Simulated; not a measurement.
# La2Fe2O6, B3LYP: a self-consistent calculation at fixed positions

Program: an electronic-structure code (development build), plane waves with its own PAW datasets. The cell is strained, with displaced atoms. It was generated, and needn't be a real material.

## Input

Lengths are in Å, energies in eV and positions fractional. Keys for the starting density, mixing and convergence are left out.

```yaml
crystal:
  lattice:
    - [2.894214, 1.696884, 4.700988]
    - [-2.892551, 1.672466, 4.708661]
    - [-0.020315, -3.399041, 4.715402]
  atoms:
    - { symbol: La, position: [0.241737, 0.265916, 0.25054] }
    - { symbol: La, position: [0.756608, 0.741301, 0.761206] }
    - { symbol: Fe, position: [0.990852, 0.010479, 0.999475] }
    - { symbol: Fe, position: [0.505965, 0.490925, 0.496692] }
    - { symbol: O, position: [0.304587, 0.202896, 0.751309] }
    - { symbol: O, position: [0.742142, 0.305584, 0.1972] }
    - { symbol: O, position: [0.201175, 0.75076, 0.303878] }
    - { symbol: O, position: [0.694745, 0.806305, 0.250234] }
    - { symbol: O, position: [0.249226, 0.689329, 0.812775] }
    - { symbol: O, position: [0.799571, 0.264899, 0.697672] }
kpoints:
  mp_grid: { grid: [2, 2, 2], shift: [0, 0, 0] }
magnetization:
  spin_polarized: false
scf:
  occupations: { method: fermi_dirac }
hamiltonian:
  pseudopotentials: { kind: paw }
  xc: b3lyp
basis:
  ecutwfc: 420
```

## Result

The hybrid ran on the mesh above. Its free energy and density were then corrected to a 4×4×4 mesh, by adding the change that a BLYP run showed between the two meshes.

- Free energy: -24925.5122 eV per cell, -2492.5512 eV per atom (its zero depends on the PAW datasets)
- Valence electrons: 90
- k-points at the start of the run: 8
- Spin: not polarised

Electrons near each atom are the smooth valence density's integral over a sphere (radii in Å: La 1.40, Fe 1.40, O 0.95). The spheres may overlap, only waves up to 11 Å⁻¹ are summed, and the values aren't ionic charges.

| Atom | Electrons |
|---|---|
| La 1 | 7.96 |
| La 2 | 7.95 |
| Fe 3 | 15.64 |
| Fe 4 | 15.71 |
| O 5 | 5.64 |
| O 6 | 5.66 |
| O 7 | 5.62 |
| O 8 | 5.63 |
| O 9 | 5.63 |
| O 10 | 5.64 |

Long-wave Fourier components of the smooth valence density, as its integral over the cell times exp(-iG·r), in electrons:

| h k l | d, Å | Re | Im |
|---|---|---|---|
| 0 0 1 | 4.790 | 0.86 | -0.36 |
| 1 0 0 | 4.746 | 0.02 | 1.22 |
| 0 1 0 | 4.723 | -1.94 | -1.73 |
| 1 1 1 | 4.708 | 0.19 | -0.58 |
| 1 1 0 | 4.118 | 23.1 | 0.58 |
| 0 1 1 | 4.115 | 23.4 | 0.19 |
| 1 0 1 | 4.086 | 23.2 | 0.96 |
| 1 0 -1 | 2.935 | 20.0 | -0.26 |
| 0 1 -1 | 2.914 | 19.5 | 0.64 |
| 1 1 2 | 2.906 | 21.8 | 0.34 |
| 1 -1 0 | 2.893 | 19.4 | 0.25 |
| 2 1 1 | 2.888 | 21.7 | 1.34 |
| 1 2 1 | 2.887 | 21.4 | -0.93 |
| 1 1 -1 | 2.500 | -0.05 | 0.50 |

This state isn't known to be the ground state.
